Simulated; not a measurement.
# VK3O8C, PBE: a self-consistent calculation at fixed positions

Program: an electronic-structure code (development build), plane waves with its own PAW datasets. The cell matches entry 7121125 of the Crystallography Open Database, at 1.049 times its volume per atom.

## Input

Lengths are in Å, energies in eV and positions fractional. Keys for the starting density, mixing and convergence are left out.

```yaml
crystal:
  lattice:
    - [4.572803, 4.723706, 0.0]
    - [4.572803, -4.723706, 0.0]
    - [3.090707, 0.0, -4.779331]
  atoms:
    - { symbol: V, position: [0.41528, 0.41528, 0.79619] }
    - { symbol: K, position: [0.0055, 0.0055, 0.7153] }
    - { symbol: K, position: [0.77035, 0.33365, 0.15714] }
    - { symbol: K, position: [0.33365, 0.77035, 0.15714] }
    - { symbol: O, position: [0.3083, 0.3083, 0.1407] }
    - { symbol: O, position: [0.6639, 0.6639, 0.7278] }
    - { symbol: O, position: [0.6616, 0.6616, 0.3377] }
    - { symbol: O, position: [0.9232, 0.9232, 0.304] }
    - { symbol: O, position: [0.4437, 0.1649, 0.7023] }
    - { symbol: O, position: [0.1649, 0.4437, 0.7023] }
    - { symbol: O, position: [0.6468, 0.232, 0.7336] }
    - { symbol: O, position: [0.232, 0.6468, 0.7336] }
    - { symbol: C, position: [0.7554, 0.7554, 0.446] }
kpoints:
  mp_grid: { grid: [3, 3, 4], shift: [0.0, 0.0, 0.0] }
magnetization:
  spin_polarized: false
scf:
  occupations: { method: fermi_dirac }
  lower_state_search: "off"
hamiltonian:
  pseudopotentials: { kind: paw }
  xc: pbe
basis:
  ecutwfc: 420
```

## Result

- Free energy: -12318.2047 eV per cell, -947.5542 eV per atom (its zero depends on the PAW datasets)
- Energy extrapolated to zero smearing: -12318.2047 eV per cell
- Valence electrons: 92
- k-points at the start of the run: 14
- Spin: not polarised

Electrons near each atom are the smooth valence density's integral over a sphere (radii in Å: V 1.40, K 1.40, O 0.95, C 1.06). The spheres may overlap, only waves up to 11 Å⁻¹ are summed, and the values aren't ionic charges.

| Atom | Electrons |
|---|---|
| V 1 | 13.89 |
| K 2 | 7.82 |
| K 3 | 7.84 |
| K 4 | 7.84 |
| O 5 | 5.66 |
| O 6 | 5.87 |
| O 7 | 5.92 |
| O 8 | 5.91 |
| O 9 | 5.65 |
| O 10 | 5.65 |
| O 11 | 5.63 |
| O 12 | 5.63 |
| C 13 | 5.70 |

Long-wave Fourier components of the smooth valence density, as the integral over the cell of the density times exp(-iG·r), in electrons:

| h k l | d, Å | Re | Im |
|---|---|---|---|
| 0 1 0 | 5.959 | -12.9 | -2.58 |
| 1 0 0 | 5.959 | -12.9 | -2.58 |
| 0 1 1 | 4.859 | 6.44 | -16.9 |
| 1 0 1 | 4.859 | 6.44 | -16.9 |
| 0 0 1 | 4.779 | 0.11 | 16.4 |
| 1 -1 0 | 4.724 | 18.2 | 0.00 |
| 1 1 1 | 4.368 | -12.6 | 2.02 |
| 1 1 0 | 3.840 | 11.9 | 12.3 |
| 1 -1 1 | 3.360 | -6.82 | 4.40 |
| 1 -1 -1 | 3.360 | -6.82 | -4.40 |
| 0 2 1 | 3.207 | 7.36 | 21.4 |
| 2 0 1 | 3.207 | 7.36 | 21.4 |
| 0 1 -1 | 3.138 | -14.1 | -0.01 |
| 1 0 -1 | 3.138 | -14.1 | -0.01 |

This state isn't known to be the ground state.
